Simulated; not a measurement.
# S4Si4, PBE: a self-consistent calculation at fixed positions

Program: an electronic-structure code (development build), plane waves with its own PAW datasets. The cell is a known structure type with other elements put in, at an estimated volume. It was generated, and needn't be a real material.

## Input

Lengths are in Å, energies in eV and positions fractional. Keys for the starting density, mixing and convergence are left out.

```yaml
crystal:
  lattice:
    - [10.406794, 0.0, 0.0]
    - [0.0, 3.620186, 0.0]
    - [0.0, 0.0, 4.268563]
  atoms:
    - { symbol: S, position: [0.8495, 0.25, 0.5023] }
    - { symbol: S, position: [0.6505, 0.75, 0.0023] }
    - { symbol: S, position: [0.3495, 0.25, 0.9977] }
    - { symbol: S, position: [0.1505, 0.75, 0.4977] }
    - { symbol: Si, position: [0.1221, 0.25, 0.1277] }
    - { symbol: Si, position: [0.3779, 0.75, 0.6277] }
    - { symbol: Si, position: [0.6221, 0.25, 0.3723] }
    - { symbol: Si, position: [0.8779, 0.75, 0.8723] }
kpoints:
  mp_grid: { grid: [2, 5, 4], shift: [0.5, 0.5, 0.0] }
magnetization:
  spin_polarized: false
scf:
  occupations: { method: fermi_dirac }
  lower_state_search: "off"
hamiltonian:
  pseudopotentials: { kind: paw }
  xc: pbe
basis:
  ecutwfc: 420
```

## Result

- Free energy: -6151.9106 eV per cell, -768.9888 eV per atom (its zero depends on the PAW datasets)
- Energy extrapolated to zero smearing: -6151.9097 eV per cell
- Valence electrons: 40
- k-points at the start of the run: 9
- Spin: not polarised

Electrons near each atom are the smooth valence density's integral over a sphere (radii in Å: S 1.32, Si 1.40). The spheres may overlap, only waves up to 11 Å⁻¹ are summed, and the values aren't ionic charges.

| Atom | Electrons |
|---|---|
| S 1 | 5.32 |
| S 2 | 5.32 |
| S 3 | 5.32 |
| S 4 | 5.32 |
| Si 5 | 3.00 |
| Si 6 | 3.00 |
| Si 7 | 3.00 |
| Si 8 | 3.00 |

Long-wave Fourier components of the smooth valence density, as the integral over the cell of the density times exp(-iG·r), in electrons:

| h k l | d, Å | Re | Im |
|---|---|---|---|
| 2 0 0 | 5.203 | -5.18 | 0.00 |
| 1 0 1 | 3.949 | -4.93 | 0.00 |
| 1 0 -1 | 3.949 | -4.93 | 0.00 |
| 2 0 1 | 3.300 | -3.67 | 0.00 |
| 2 0 -1 | 3.300 | 3.67 | 0.00 |
| 2 1 0 | 2.972 | 5.89 | 0.00 |
| 2 -1 0 | 2.972 | -5.89 | 0.00 |
| 0 1 1 | 2.761 | -1.86 | 0.00 |
| 0 1 -1 | 2.761 | 1.86 | 0.00 |
| 3 0 1 | 2.692 | 7.01 | 0.00 |
| 3 0 -1 | 2.692 | 7.01 | 0.00 |
| 1 1 1 | 2.669 | -8.15 | 0.00 |
| 1 1 -1 | 2.669 | -8.15 | 0.00 |
| 1 -1 1 | 2.669 | 8.15 | 0.00 |

This state isn't known to be the ground state.
